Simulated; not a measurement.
# FeSnAg2S4, r2SCAN: a self-consistent calculation at fixed positions

Program: an electronic-structure code (development build), plane waves with its own PAW datasets. The cell matches entry 1008963 of the Crystallography Open Database, at 0.988 times its volume per atom.

## Input

Lengths are in Å, energies in eV and positions fractional. Keys for the starting density, mixing and convergence are left out.

```yaml
crystal:
  lattice:
    - [-2.85884482, 2.85884482, 5.45870022]
    - [2.85884482, -2.85884482, 5.45870022]
    - [2.85884482, 2.85884482, -5.45870022]
  atoms:
    - { symbol: Fe, position: [0.0, 0.0, 0.0] }
    - { symbol: Sn, position: [0.5, 0.5, 0.0] }
    - { symbol: Ag, position: [0.25, 0.75, 0.5] }
    - { symbol: Ag, position: [0.75, 0.25, 0.5] }
    - { symbol: S, position: [0.377, 0.377, 0.49] }
    - { symbol: S, position: [0.623, 0.113, 0.0] }
    - { symbol: S, position: [0.887, 0.887, 0.51] }
    - { symbol: S, position: [0.113, 0.623, 0.0] }
kpoints:
  mp_grid: { grid: [4, 4, 5], shift: [0.0, 0.0, 0.5] }
magnetization:
  spin_polarized: true
scf:
  occupations: { method: fermi_dirac, width: 0.0185 }
hamiltonian:
  pseudopotentials: { kind: paw }
  xc: r2scan
basis:
  ecutwfc: 500
```

## Result

- Free energy: -29357.9374 eV per cell, -3669.7422 eV per atom (its zero depends on the PAW datasets)
- Energy extrapolated to zero smearing: -29357.9374 eV per cell
- Valence electrons: 92
- k-points at the start of the run: 27
- Spin: collinear
- Total spin moment of the cell: about 4.0 μB

Electrons near each atom are the smooth valence density's integral over a sphere (radii in Å: Fe 1.40, Sn 1.40, Ag 1.40, S 1.32). The spheres may overlap, only waves up to 11 Å⁻¹ are summed, and the values aren't ionic charges. The spin moments are the program's own, from other spheres that don't overlap.

| Atom | Electrons | Spin moment, μB |
|---|---|---|
| Fe 1 | 15.10 | 3.42 |
| Sn 2 | 12.17 | -0.01 |
| Ag 3 | 18.31 | 0.04 |
| Ag 4 | 18.31 | 0.04 |
| S 5 | 5.45 | 0.05 |
| S 6 | 5.45 | 0.05 |
| S 7 | 5.45 | 0.05 |
| S 8 | 5.45 | 0.05 |

Long-wave Fourier components of the smooth valence density, as its integral over the cell times exp(-iG·r), in electrons:

| h k l | d, Å | Re | Im |
|---|---|---|---|
| 1 1 -1 | 5.459 | -9.28 | 0.00 |
| 0 1 0 | 5.065 | 3.19 | 0.00 |
| 0 1 -1 | 5.065 | 3.19 | 0.00 |
| 1 0 0 | 5.065 | 3.19 | 0.00 |
| 1 0 -1 | 5.065 | 3.19 | 0.00 |
| 0 0 1 | 4.043 | -7.18 | 0.00 |
| 1 -1 0 | 4.043 | -7.18 | 0.00 |
| 0 2 -1 | 3.249 | 47.0 | -11.9 |
| 1 1 0 | 3.249 | 47.0 | 11.9 |
| 1 1 -2 | 3.249 | 47.0 | 11.9 |
| 2 0 -1 | 3.249 | 47.0 | -11.9 |
| 1 2 -2 | 3.070 | 2.96 | 0.00 |
| 1 2 -1 | 3.070 | 2.96 | 0.00 |
| 2 1 -2 | 3.070 | 2.96 | 0.00 |

This state isn't known to be the ground state.
